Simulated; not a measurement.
# ReF6Zn, LDA +U: a self-consistent calculation at fixed positions

Program: an electronic-structure code (development build), plane waves with its own PAW datasets. The cell is a known structure type with other elements put in, then strained and with its atoms displaced. It was generated, and needn't be a real material.

## Input

Lengths are in Å, energies in eV and positions fractional. Keys for the starting density, mixing and convergence are left out.

```yaml
crystal:
  lattice:
    - [2.450766, 4.229788, -0.018887]
    - [-2.472141, 4.242129, 0.004301]
    - [-0.013868, -2.831593, 4.466418]
  atoms:
    - { symbol: Re, position: [0.5049, 0.499174, 0.50486] }
    - { symbol: F, position: [0.238044, 0.633499, 0.761006] }
    - { symbol: F, position: [0.886396, 0.246384, 0.756823] }
    - { symbol: F, position: [0.617229, 0.902148, 0.760562] }
    - { symbol: F, position: [0.752218, 0.387685, 0.238687] }
    - { symbol: F, position: [0.099167, 0.758519, 0.244003] }
    - { symbol: F, position: [0.381966, 0.09907, 0.240497] }
    - { symbol: Zn, position: [0.99236, 0.005677, 0.00204] }
kpoints:
  mp_grid: { grid: [5, 5, 4], shift: [0.0, 0.5, 0.5] }
magnetization:
  spin_polarized: true
scf:
  occupations: { method: fermi_dirac, width: 0.1498 }
hamiltonian:
  pseudopotentials: { kind: paw }
  xc: lda
  hubbard:
    projectors: all-electron-ortho-atomic
    sites: [{ species: Re, l: d, u_eff: 0.88 }]
    double_counting: amf
basis:
  ecutwfc: 420
```

## Result

- Free energy: -18615.8071 eV per cell, -2326.9759 eV per atom (its zero depends on the PAW datasets)
- Energy extrapolated to zero smearing: -18615.7921 eV per cell
- Valence electrons: 69
- k-points at the start of the run: 50
- Spin: collinear
- Total spin moment of the cell: about 3.0 μB

Electrons near each atom are the smooth valence density's integral over a sphere (radii in Å: Re 1.40, F 0.96, Zn 1.40). The spheres may overlap, only waves up to 11 Å⁻¹ are summed, and the values aren't ionic charges. The spin moments are the program's own, from other spheres that don't overlap.

| Atom | Electrons | Spin moment, μB |
|---|---|---|
| Re 1 | 13.93 | 1.33 |
| F 2 | 6.74 | 0.08 |
| F 3 | 6.77 | 0.10 |
| F 4 | 6.75 | 0.07 |
| F 5 | 6.74 | 0.07 |
| F 6 | 6.74 | 0.07 |
| F 7 | 6.73 | 0.07 |
| Zn 8 | 12.95 | 0.02 |

Eigenvalues of the Hubbard occupation matrices (spin up; spin down):

- Re 1 5d: 0.31 0.32 0.98 0.98 0.99; 0.20 0.21 0.21 0.29 0.30

Long-wave Fourier components of the smooth valence density, as its integral over the cell times exp(-iG·r), in electrons:

| h k l | d, Å | Re | Im |
|---|---|---|---|
| 0 0 1 | 4.461 | 1.19 | 0.17 |
| 0 1 0 | 4.072 | 0.97 | 0.17 |
| 1 1 -1 | 4.043 | 0.72 | -0.46 |
| 1 0 0 | 4.037 | 0.40 | 1.18 |
| 1 0 -1 | 3.602 | 21.8 | 0.62 |
| 0 1 -1 | 3.587 | 21.7 | -0.23 |
| 1 1 0 | 3.574 | 22.1 | -0.15 |
| 0 1 1 | 2.641 | 12.1 | -0.21 |
| 1 1 -2 | 2.630 | 12.1 | 0.56 |
| 1 0 1 | 2.616 | 11.6 | -0.09 |
| 1 -1 0 | 2.461 | -0.68 | -0.64 |
| 1 2 -1 | 2.455 | 0.75 | 0.02 |
| 2 1 -1 | 2.444 | 0.08 | 0.27 |
| 1 0 -2 | 2.275 | 0.49 | 0.04 |

This state isn't known to be the ground state.
